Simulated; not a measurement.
# Ba6Pb2O2, PBE: a self-consistent calculation at fixed positions

Program: an electronic-structure code (development build), plane waves with its own PAW datasets. The cell is disordered. It was generated, and needn't be a real material.

## Input

Lengths are in Å, energies in eV and positions fractional. Keys for the starting density, mixing and convergence are left out.

```yaml
crystal:
  lattice:
    - [6.340081, 1.193464, -0.437074]
    - [0.241165, 7.395754, -1.558225]
    - [-0.92112, 1.862837, 7.349892]
  atoms:
    - { symbol: Ba, position: [0.11878, 0.327071, 0.473658] }
    - { symbol: Ba, position: [0.435725, 0.846451, 0.142747] }
    - { symbol: Ba, position: [0.048808, 0.830969, 0.471134] }
    - { symbol: Ba, position: [0.311412, 0.490534, 0.879746] }
    - { symbol: Ba, position: [0.620939, 0.237336, 0.286736] }
    - { symbol: Ba, position: [0.573065, 0.964776, 0.700247] }
    - { symbol: Pb, position: [0.05251, 0.221298, 0.061847] }
    - { symbol: Pb, position: [0.930252, 0.770898, 0.044891] }
    - { symbol: O, position: [0.706111, 0.236726, 0.900928] }
    - { symbol: O, position: [0.390243, 0.569954, 0.378706] }
kpoints:
  mp_grid: { grid: [3, 3, 3], shift: [0.0, 0.0, 0.0] }
magnetization:
  spin_polarized: false
scf:
  occupations: { method: fermi_dirac }
  lower_state_search: "off"
hamiltonian:
  pseudopotentials: { kind: paw }
  xc: pbe
basis:
  ecutwfc: 420
```

## Result

- Free energy: -60644.4074 eV per cell, -6064.4407 eV per atom (its zero depends on the PAW datasets)
- Energy extrapolated to zero smearing: -60644.2510 eV per cell
- Valence electrons: 100
- k-points at the start of the run: 14
- Spin: not polarised

Electrons near each atom are the smooth valence density's integral over a sphere (radii in Å: Ba 1.40, Pb 1.40, O 0.95). The spheres may overlap, only waves up to 11 Å⁻¹ are summed, and the values aren't ionic charges.

| Atom | Electrons |
|---|---|
| Ba 1 | 7.44 |
| Ba 2 | 7.45 |
| Ba 3 | 7.43 |
| Ba 4 | 7.43 |
| Ba 5 | 7.43 |
| Ba 6 | 7.41 |
| Pb 7 | 12.05 |
| Pb 8 | 12.13 |
| O 9 | 5.45 |
| O 10 | 5.45 |

Long-wave Fourier components of the smooth valence density, as its integral over the cell times exp(-iG·r), in electrons:

| h k l | d, Å | Re | Im |
|---|---|---|---|
| 0 0 1 | 7.546 | 14.9 | -12.8 |
| 0 1 0 | 7.349 | 4.34 | -3.38 |
| 1 0 0 | 6.228 | 6.96 | -5.64 |
| 0 1 1 | 5.459 | 3.12 | -0.76 |
| 1 1 0 | 5.414 | 2.65 | 12.1 |
| 1 0 -1 | 5.203 | 10.8 | 11.2 |
| 0 1 -1 | 5.090 | 1.91 | -2.19 |
| 1 1 -1 | 4.574 | 4.77 | 3.51 |
| 1 0 1 | 4.483 | 4.70 | 2.33 |
| 1 -1 0 | 4.284 | -0.77 | 11.6 |
| 1 1 1 | 4.243 | -7.25 | -7.67 |
| 1 -1 -1 | 3.980 | 4.75 | 3.85 |
| 0 0 2 | 3.773 | 16.0 | 1.69 |
| 0 2 0 | 3.674 | -21.3 | 8.31 |

This state isn't known to be the ground state.
